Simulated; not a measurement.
# SbO2Er2, PBE: a self-consistent calculation at fixed positions

Program: an electronic-structure code (development build), plane waves with its own PAW datasets. The cell is a known structure type with other elements put in, at an estimated volume. It was generated, and needn't be a real material.

## Input

Lengths are in Å, energies in eV and positions fractional. Keys for the starting density, mixing and convergence are left out.

```yaml
crystal:
  lattice:
    - [0.0, 3.906412, 0.0]
    - [3.906412, 0.0, 0.0]
    - [1.953206, 1.953206, -6.668261]
  atoms:
    - { symbol: Sb, position: [0.0, 0.0, 0.0] }
    - { symbol: O, position: [0.25, 0.75, 0.5] }
    - { symbol: O, position: [0.75, 0.25, 0.5] }
    - { symbol: Er, position: [0.344, 0.344, 0.312] }
    - { symbol: Er, position: [0.656, 0.656, 0.688] }
kpoints:
  mp_grid: { grid: [5, 5, 3], shift: [0.0, 0.0, 0.0] }
magnetization:
  spin_polarized: false
scf:
  occupations: { method: fermi_dirac }
  lower_state_search: "off"
hamiltonian:
  pseudopotentials: { kind: paw }
  xc: pbe
basis:
  ecutwfc: 420
```

## Result

- Free energy: -31797.7868 eV per cell, -6359.5574 eV per atom (its zero depends on the PAW datasets)
- Energy extrapolated to zero smearing: -31797.2452 eV per cell
- Valence electrons: 71
- k-points at the start of the run: 24
- Spin: not polarised

Electrons near each atom are the smooth valence density's integral over a sphere (radii in Å: Sb 1.40, O 0.95, Er 1.40). The spheres may overlap, only waves up to 11 Å⁻¹ are summed, and the values aren't ionic charges.

| Atom | Electrons |
|---|---|
| Sb 1 | 13.03 |
| O 2 | 5.63 |
| O 3 | 5.63 |
| Er 4 | 19.97 |
| Er 5 | 19.97 |

Long-wave Fourier components of the smooth valence density, as its integral over the cell times exp(-iG·r), in electrons:

| h k l | d, Å | Re | Im |
|---|---|---|---|
| 0 0 1 | 6.668 | -13.3 | 0.00 |
| 0 1 0 | 3.749 | -7.81 | 0.00 |
| 0 1 1 | 3.749 | -7.81 | 0.00 |
| 1 0 0 | 3.749 | -7.81 | 0.00 |
| 1 0 1 | 3.749 | -7.81 | 0.00 |
| 0 0 2 | 3.334 | -2.72 | 0.00 |
| 0 1 2 | 2.934 | 36.7 | 0.00 |
| 0 1 -1 | 2.934 | 36.7 | 0.00 |
| 1 0 2 | 2.934 | 36.7 | 0.00 |
| 1 0 -1 | 2.934 | 36.7 | 0.00 |
| 1 1 1 | 2.762 | 27.1 | 0.00 |
| 1 -1 0 | 2.762 | 27.1 | 0.00 |
| 1 1 0 | 2.552 | 5.81 | 0.00 |
| 1 1 2 | 2.552 | 5.81 | 0.00 |

This state isn't known to be the ground state.
